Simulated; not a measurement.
# AuLi2Sb, a composed functional: a self-consistent calculation at fixed positions

Program: an electronic-structure code (development build), plane waves with its own PAW datasets. The cell matches entry 1510216 of the Crystallography Open Database, at 0.975 times its volume per atom.

## Input

Lengths are in Å, energies in eV and positions fractional. Keys for the starting density, mixing and convergence are left out.

```yaml
crystal:
  lattice:
    - [0.0, 3.19399, 3.19399]
    - [3.19399, 0.0, 3.19399]
    - [3.19399, 3.19399, 0.0]
  atoms:
    - { symbol: Au, position: [0.75, 0.75, 0.75] }
    - { symbol: Li, position: [0.5, 0.5, 0.5] }
    - { symbol: Sb, position: [0.0, 0.0, 0.0] }
    - { symbol: Li, position: [0.25, 0.25, 0.25] }
kpoints:
  mp_grid: { grid: [5, 5, 5], shift: [0.0, 0.0, 0.0] }
magnetization:
  spin_polarized: false
scf:
  occupations: { method: methfessel_paxton, width: 0.0771 }
  lower_state_search: "off"
hamiltonian:
  pseudopotentials: { kind: paw }
  xc: { exchange: { pbe: 0.19, slater: 0.81 }, correlation: pbesol }
basis:
  ecutwfc: 420
```

## Result

- Free energy: -19589.7484 eV per cell, -4897.4371 eV per atom (its zero depends on the PAW datasets)
- Energy extrapolated to zero smearing: -19589.7482 eV per cell
- Valence electrons: 40
- k-points at the start of the run: 10
- Spin: not polarised

Electrons near each atom are the smooth valence density's integral over a sphere (radii in Å: Au 1.40, Li 1.40, Sb 1.40). The spheres may overlap, only waves up to 11 Å⁻¹ are summed, and the values aren't ionic charges.

| Atom | Electrons |
|---|---|
| Au 1 | 17.96 |
| Li 2 | 2.81 |
| Sb 3 | 13.28 |
| Li 4 | 2.82 |

Long-wave Fourier components of the smooth valence density, as its integral over the cell times exp(-iG·r), in electrons:

| h k l | d, Å | Re | Im |
|---|---|---|---|
| 0 0 1 | 3.688 | 8.26 | 11.6 |
| 0 1 0 | 3.688 | 8.26 | 11.6 |
| 1 0 0 | 3.688 | 8.26 | 11.6 |
| 1 1 1 | 3.688 | 8.26 | -11.6 |
| 0 1 1 | 3.194 | -2.97 | 0.00 |
| 1 0 1 | 3.194 | -2.97 | 0.00 |
| 1 1 0 | 3.194 | -2.97 | 0.00 |
| 1 2 1 | 2.259 | 18.3 | 0.00 |
| 2 1 1 | 2.259 | 18.3 | 0.00 |
| 0 1 -1 | 2.259 | 18.3 | 0.00 |
| 1 0 -1 | 2.259 | 18.3 | 0.00 |
| 1 1 2 | 2.259 | 18.3 | 0.00 |
| 1 -1 0 | 2.259 | 18.3 | 0.00 |
| 0 1 2 | 1.926 | 4.10 | -5.07 |

This state isn't known to be the ground state.
